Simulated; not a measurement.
# WC, a composed functional: a self-consistent calculation at fixed positions

Program: an electronic-structure code (development build), plane waves with its own PAW datasets. The cell matches entry 2102268 of the Crystallography Open Database, at 1.048 times its volume per atom.

## Input

Lengths are in Å, energies in eV and positions fractional. Keys for the starting density, mixing and convergence are left out.

```yaml
crystal:
  lattice:
    - [2.94522687, 0.0, 0.0]
    - [-1.47261343, 2.55064387, 0.0]
    - [0.0, 0.0, 2.87625128]
  atoms:
    - { symbol: W, position: [0.0, 0.0, 0.0], spin: 1.0 }
    - { symbol: C, position: [0.66667, 0.33333, 0.5], spin: 0.0 }
kpoints:
  mp_grid: { grid: [4, 4, 4], shift: [0, 0, 0] }
magnetization:
  spin_polarized: true
scf:
  occupations: { method: fermi_dirac }
hamiltonian:
  pseudopotentials: { kind: paw }
  xc:
    exchange: pbe
    correlation: pbe
    exx: { coeff: 0.231, omega: 0.324 }
basis:
  ecutwfc: 420
```

## Result

The hybrid ran on the mesh above. Its free energy and density were then corrected to a 7×7×6 mesh, by adding the change that a PBE run showed between the two meshes.

- Free energy: -10636.9186 eV per cell, -5318.4593 eV per atom (its zero depends on the PAW datasets)
- Valence electrons: 18
- k-points at the start of the run: 12
- Spin: collinear, with every site's spin moment under 0.01 μB

Electrons near each atom are the smooth valence density's integral over a sphere (radii in Å: W 1.40, C 1.06). The spheres may overlap, only waves up to 11 Å⁻¹ are summed, and the values aren't ionic charges.

| Atom | Electrons |
|---|---|
| W 1 | 12.79 |
| C 2 | 4.02 |

Long-wave Fourier components of the smooth valence density, as its integral over the cell times exp(-iG·r), in electrons:

| h k l | d, Å | Re | Im |
|---|---|---|---|
| 0 0 1 | 2.876 | 4.66 | 0.00 |
| 1 -1 0 | 2.551 | 4.91 | -1.63 |
| 0 1 0 | 2.551 | 4.91 | -1.63 |
| 1 0 0 | 2.551 | 4.91 | 1.63 |
| 0 1 1 | 1.908 | 4.00 | 0.93 |
| 0 1 -1 | 1.908 | 4.00 | 0.93 |
| 1 0 1 | 1.908 | 4.00 | -0.93 |
| 1 0 -1 | 1.908 | 4.00 | -0.93 |
| 1 -1 1 | 1.908 | 4.00 | 0.93 |
| 1 -1 -1 | 1.908 | 4.00 | 0.93 |
| 1 1 0 | 1.473 | 2.14 | 0.00 |
| 1 -2 0 | 1.473 | 2.14 | 0.00 |
| 2 -1 0 | 1.473 | 2.14 | 0.00 |
| 0 0 2 | 1.438 | 1.94 | 0.00 |

This state isn't known to be the ground state.
